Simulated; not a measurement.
# TeNi3O6, PBE: a self-consistent calculation at fixed positions

Program: an electronic-structure code (development build), plane waves with its own PAW datasets. The cell is strained, with displaced atoms. It was generated, and needn't be a real material.

## Input

Lengths are in Å, energies in eV and positions fractional. Keys for the starting density, mixing and convergence are left out.

```yaml
crystal:
  lattice:
    - [2.624507, 4.517755, 0.018216]
    - [-2.68722, 4.553962, -0.105644]
    - [-2.555056, 1.484712, 4.565704]
  atoms:
    - { symbol: Te, position: [0.730668, 0.581055, 0.121584] }
    - { symbol: Ni, position: [0.479268, 0.005035, 0.506222] }
    - { symbol: Ni, position: [0.222106, 0.559142, 0.670694] }
    - { symbol: Ni, position: [0.037172, 0.944521, 0.066656] }
    - { symbol: O, position: [0.880621, 0.488236, 0.846524] }
    - { symbol: O, position: [0.624092, 0.073357, 0.829836] }
    - { symbol: O, position: [0.328252, 0.778049, 0.821757] }
    - { symbol: O, position: [0.430946, 0.756854, 0.363714] }
    - { symbol: O, position: [0.784564, 0.107388, 0.327137] }
    - { symbol: O, position: [0.088692, 0.453822, 0.373087] }
kpoints:
  mp_grid: { grid: [4, 5, 4], shift: [0.0, 0.5, 0.5] }
magnetization:
  spin_polarized: false
scf:
  occupations: { method: fermi_dirac }
  lower_state_search: "off"
hamiltonian:
  pseudopotentials: { kind: paw }
  xc: pbe
basis:
  ecutwfc: 420
```

## Result

- Free energy: -27894.3990 eV per cell, -2789.4399 eV per atom (its zero depends on the PAW datasets)
- Energy extrapolated to zero smearing: -27894.2288 eV per cell
- Valence electrons: 106
- k-points at the start of the run: 40
- Spin: not polarised

Electrons near each atom are the smooth valence density's integral over a sphere (radii in Å: Te 1.40, Ni 1.38, O 0.95). The spheres may overlap, only waves up to 11 Å⁻¹ are summed, and the values aren't ionic charges.

| Atom | Electrons |
|---|---|
| Te 1 | 14.78 |
| Ni 2 | 17.88 |
| Ni 3 | 17.46 |
| Ni 4 | 17.44 |
| O 5 | 5.73 |
| O 6 | 5.58 |
| O 7 | 5.63 |
| O 8 | 5.60 |
| O 9 | 5.59 |
| O 10 | 5.68 |

Long-wave Fourier components of the smooth valence density, as its integral over the cell times exp(-iG·r), in electrons:

| h k l | d, Å | Re | Im |
|---|---|---|---|
| 0 0 1 | 4.638 | -1.83 | 0.96 |
| 1 0 0 | 4.369 | -0.55 | -6.28 |
| 1 1 0 | 4.336 | -1.51 | 2.24 |
| 0 1 1 | 4.309 | -2.61 | -3.61 |
| 0 1 0 | 3.933 | 5.12 | 18.2 |
| 1 1 1 | 3.767 | 6.04 | -14.9 |
| 1 0 -1 | 3.758 | 6.61 | 22.1 |
| 1 0 1 | 2.807 | 36.8 | 8.22 |
| 1 1 -1 | 2.785 | 35.0 | -6.57 |
| 0 1 2 | 2.711 | 33.4 | 5.65 |
| 1 -1 -1 | 2.653 | 36.4 | -2.34 |
| 1 2 1 | 2.642 | 34.5 | -0.91 |
| 2 1 0 | 2.612 | 32.4 | -0.97 |
| 0 1 -1 | 2.437 | 0.95 | 13.9 |

This state isn't known to be the ground state.
